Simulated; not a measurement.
# V2Te2, PBE +U: a self-consistent calculation at fixed positions

Program: an electronic-structure code (development build), plane waves with its own PAW datasets. The cell is a known structure type with other elements put in, at an estimated volume. It was generated, and needn't be a real material.

## Input

Lengths are in Å, energies in eV and positions fractional. Keys for the starting density, mixing and convergence are left out.

```yaml
crystal:
  lattice:
    - [2.87881127, 2.87881127, 0.0]
    - [-2.87881127, 2.87881127, 0.0]
    - [0.0, 0.0, 5.75762254]
  atoms:
    - { symbol: V, position: [0.0, 0.0, 0.0], spin: 3.0 }
    - { symbol: V, position: [0.5, 0.5, 0.5], spin: -3.0 }
    - { symbol: Te, position: [0.0, 0.0, 0.5] }
    - { symbol: Te, position: [0.5, 0.5, 0.0] }
kpoints:
  mp_grid: { grid: [5, 5, 3], shift: [0.0, 0.0, 0.5] }
magnetization:
  spin_polarized: true
scf:
  occupations: { method: fermi_dirac }
hamiltonian:
  pseudopotentials: { kind: paw }
  xc: pbe
  hubbard:
    projectors: all-electron-ortho-atomic
    sites: [{ species: V, l: d, u_eff: 2.41 }]
basis:
  ecutwfc: 420
```

## Result

- Free energy: -19782.7190 eV per cell, -4945.6798 eV per atom (its zero depends on the PAW datasets)
- Energy extrapolated to zero smearing: -19782.7183 eV per cell
- Valence electrons: 58
- k-points at the start of the run: 12
- Spin: collinear
- Total spin moment of the cell: about 0.0 μB

Electrons near each atom are the smooth valence density's integral over a sphere (radii in Å: V 1.40, Te 1.40). The spheres may overlap, only waves up to 11 Å⁻¹ are summed, and the values aren't ionic charges. The spin moments are the program's own, from other spheres that don't overlap.

| Atom | Electrons | Spin moment, μB |
|---|---|---|
| V 1 | 11.82 | 2.64 |
| V 2 | 11.82 | -2.64 |
| Te 3 | 14.30 | 0.02 |
| Te 4 | 14.30 | -0.02 |

Long-wave Fourier components of the smooth valence density, as the integral over the cell of the density times exp(-iG·r), in electrons:

| h k l | d, Å | Re | Im |
|---|---|---|---|
| 0 1 1 | 3.324 | -2.68 | 0.00 |
| 0 1 -1 | 3.324 | -2.68 | 0.00 |
| 1 0 1 | 3.324 | -2.68 | 0.00 |
| 1 0 -1 | 3.324 | -2.68 | 0.00 |
| 0 0 2 | 2.879 | 34.3 | 0.00 |
| 1 1 0 | 2.879 | 34.3 | 0.00 |
| 1 -1 0 | 2.879 | 34.3 | 0.00 |
| 0 2 0 | 2.036 | 24.1 | 0.00 |
| 1 1 2 | 2.036 | 24.1 | 0.00 |
| 1 1 -2 | 2.036 | 24.1 | 0.00 |
| 1 -1 2 | 2.036 | 24.1 | 0.00 |
| 1 -1 -2 | 2.036 | 24.1 | 0.00 |
| 2 0 0 | 2.036 | 24.1 | 0.00 |
| 0 2 2 | 1.662 | 18.2 | 0.00 |

This state isn't known to be the ground state.
